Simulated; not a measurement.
# Yb2Cl3O3H4, PBE: a self-consistent calculation at fixed positions

Program: an electronic-structure code (development build), plane waves with its own PAW datasets. The cell is a crystal's, with a point defect. It was generated, and needn't be a real material.

## Input

Lengths are in Å, energies in eV and positions fractional. Keys for the starting density, mixing and convergence are left out.

```yaml
crystal:
  lattice:
    - [6.511043, 0.149476, -0.045166]
    - [0.085375, 3.631031, 0.0162]
    - [-1.877451, -0.013066, 6.496345]
  atoms:
    - { symbol: Yb, position: [0.283819, 0.263779, 0.09709] }
    - { symbol: Yb, position: [0.718396, 0.740245, 0.889249] }
    - { symbol: Cl, position: [0.225001, 0.737405, 0.423101] }
    - { symbol: Cl, position: [0.777487, 0.218634, 0.568474] }
    - { symbol: Cl, position: [0.115473, 0.747915, 0.896062] }
    - { symbol: O, position: [0.896429, 0.266212, 0.099695] }
    - { symbol: H, position: [0.11378, 0.750891, 0.74902] }
    - { symbol: H, position: [0.880309, 0.230229, 0.240739] }
    - { symbol: O, position: [0.532876, 0.736066, 0.161038] }
    - { symbol: O, position: [0.454028, 0.255683, 0.83072] }
    - { symbol: H, position: [0.634414, 0.731404, 0.300073] }
    - { symbol: H, position: [0.358863, 0.255134, 0.701295] }
kpoints:
  mp_grid: { grid: [3, 5, 3], shift: [0.5, 0.0, 0.5] }
magnetization:
  spin_polarized: false
scf:
  occupations: { method: fermi_dirac }
  lower_state_search: "off"
hamiltonian:
  pseudopotentials: { kind: paw }
  xc: pbe
basis:
  ecutwfc: 420
```

## Result

- Free energy: -32601.4194 eV per cell, -2716.7849 eV per atom (its zero depends on the PAW datasets)
- Energy extrapolated to zero smearing: -32601.2139 eV per cell
- Valence electrons: 91
- k-points at the start of the run: 23
- Spin: not polarised

Electrons near each atom are the smooth valence density's integral over a sphere (radii in Å: Yb 1.40, Cl 1.28, O 0.95, H 0.66). The spheres may overlap, only waves up to 11 Å⁻¹ are summed, and the values aren't ionic charges.

| Atom | Electrons |
|---|---|
| Yb 1 | 22.28 |
| Yb 2 | 21.98 |
| Cl 3 | 6.22 |
| Cl 4 | 6.24 |
| Cl 5 | 6.97 |
| O 6 | 5.83 |
| H 7 | 1.26 |
| H 8 | 0.96 |
| O 9 | 5.85 |
| O 10 | 5.91 |
| H 11 | 1.01 |
| H 12 | 1.20 |

Long-wave Fourier components of the smooth valence density, as its integral over the cell times exp(-iG·r), in electrons:

| h k l | d, Å | Re | Im |
|---|---|---|---|
| 0 0 1 | 6.483 | 38.0 | 1.54 |
| 1 0 0 | 6.237 | -8.74 | -0.88 |
| 1 0 -1 | 5.312 | 14.1 | -1.17 |
| 1 0 1 | 3.966 | -25.1 | -1.47 |
| 0 1 0 | 3.628 | -3.38 | -0.60 |
| 1 0 -2 | 3.284 | 24.3 | -1.47 |
| 0 0 2 | 3.241 | 9.70 | -0.10 |
| 1 1 0 | 3.202 | -21.8 | 0.43 |
| 2 0 -1 | 3.187 | -20.8 | 3.25 |
| 0 1 1 | 3.179 | -17.2 | -0.45 |
| 0 1 -1 | 3.153 | 11.0 | -2.63 |
| 2 0 0 | 3.119 | -28.0 | 2.05 |
| 1 -1 0 | 3.074 | 23.3 | 1.96 |
| 1 1 -1 | 3.042 | -21.1 | 0.51 |

This state isn't known to be the ground state.
